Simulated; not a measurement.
# YBaFe2O5, r2SCAN: a self-consistent calculation at fixed positions

Program: an electronic-structure code (development build), plane waves with its own PAW datasets. The cell is strained, with displaced atoms. It was generated, and needn't be a real material.

## Input

Lengths are in Å, energies in eV and positions fractional. Keys for the starting density, mixing and convergence are left out.

```yaml
crystal:
  lattice:
    - [3.877791, -0.007785, -0.011072]
    - [-0.007746, 3.857684, -0.003073]
    - [-0.021295, -0.005941, 7.455413]
  atoms:
    - { symbol: "Y", position: [0.02747, 0.029976, 0.507481] }
    - { symbol: Ba, position: [0.974858, 0.998081, 0.993807] }
    - { symbol: Fe, position: [0.432365, 0.464985, 0.232768] }
    - { symbol: Fe, position: [0.543022, 0.569328, 0.7354] }
    - { symbol: O, position: [0.545025, 0.576287, 0.948369] }
    - { symbol: O, position: [0.523579, 0.938445, 0.290414] }
    - { symbol: O, position: [0.493588, 0.019509, 0.685991] }
    - { symbol: O, position: [0.055217, 0.54727, 0.30526] }
    - { symbol: O, position: [0.042313, 0.490789, 0.64257] }
kpoints:
  mp_grid: { grid: [5, 5, 3], shift: [0.5, 0.0, 0.5] }
magnetization:
  spin_polarized: false
scf:
  occupations: { method: fermi_dirac }
  lower_state_search: "off"
hamiltonian:
  pseudopotentials: { kind: paw }
  xc: r2scan
basis:
  ecutwfc: 500
```

## Result

- Free energy: -21641.3622 eV per cell, -2404.5958 eV per atom (its zero depends on the PAW datasets)
- Energy extrapolated to zero smearing: -21641.2345 eV per cell
- Valence electrons: 83
- k-points at the start of the run: 38
- Spin: not polarised

Electrons near each atom are the smooth valence density's integral over a sphere (radii in Å: Y 1.40, Ba 1.40, Fe 1.40, O 0.95). The spheres may overlap, only waves up to 11 Å⁻¹ are summed, and the values aren't ionic charges.

| Atom | Electrons |
|---|---|
| Y 1 | 9.09 |
| Ba 2 | 7.49 |
| Fe 3 | 16.89 |
| Fe 4 | 17.34 |
| O 5 | 5.91 |
| O 6 | 5.68 |
| O 7 | 5.79 |
| O 8 | 5.86 |
| O 9 | 5.77 |

Long-wave Fourier components of the smooth valence density, as the integral over the cell of the density times exp(-iG·r), in electrons:

| h k l | d, Å | Re | Im |
|---|---|---|---|
| 0 0 1 | 7.455 | -4.87 | 1.39 |
| 1 0 0 | 3.878 | -17.7 | -3.37 |
| 0 1 0 | 3.858 | -17.1 | 6.26 |
| 0 0 2 | 3.728 | -22.3 | -5.09 |
| 1 0 -1 | 3.448 | 0.66 | 5.50 |
| 1 0 1 | 3.432 | -16.0 | 1.29 |
| 0 1 -1 | 3.428 | 0.07 | 1.49 |
| 0 1 1 | 3.424 | -8.93 | 2.57 |
| 1 -1 0 | 2.740 | 16.8 | 8.39 |
| 1 1 0 | 2.729 | 11.0 | -1.81 |
| 1 0 -2 | 2.695 | 28.2 | 2.13 |
| 0 1 -2 | 2.683 | 24.7 | -5.27 |
| 1 0 2 | 2.680 | 24.2 | 3.77 |
| 0 1 2 | 2.679 | 18.5 | -1.41 |

This state isn't known to be the ground state. Spin polarisation was switched off, and a magnetic state may lie much lower.
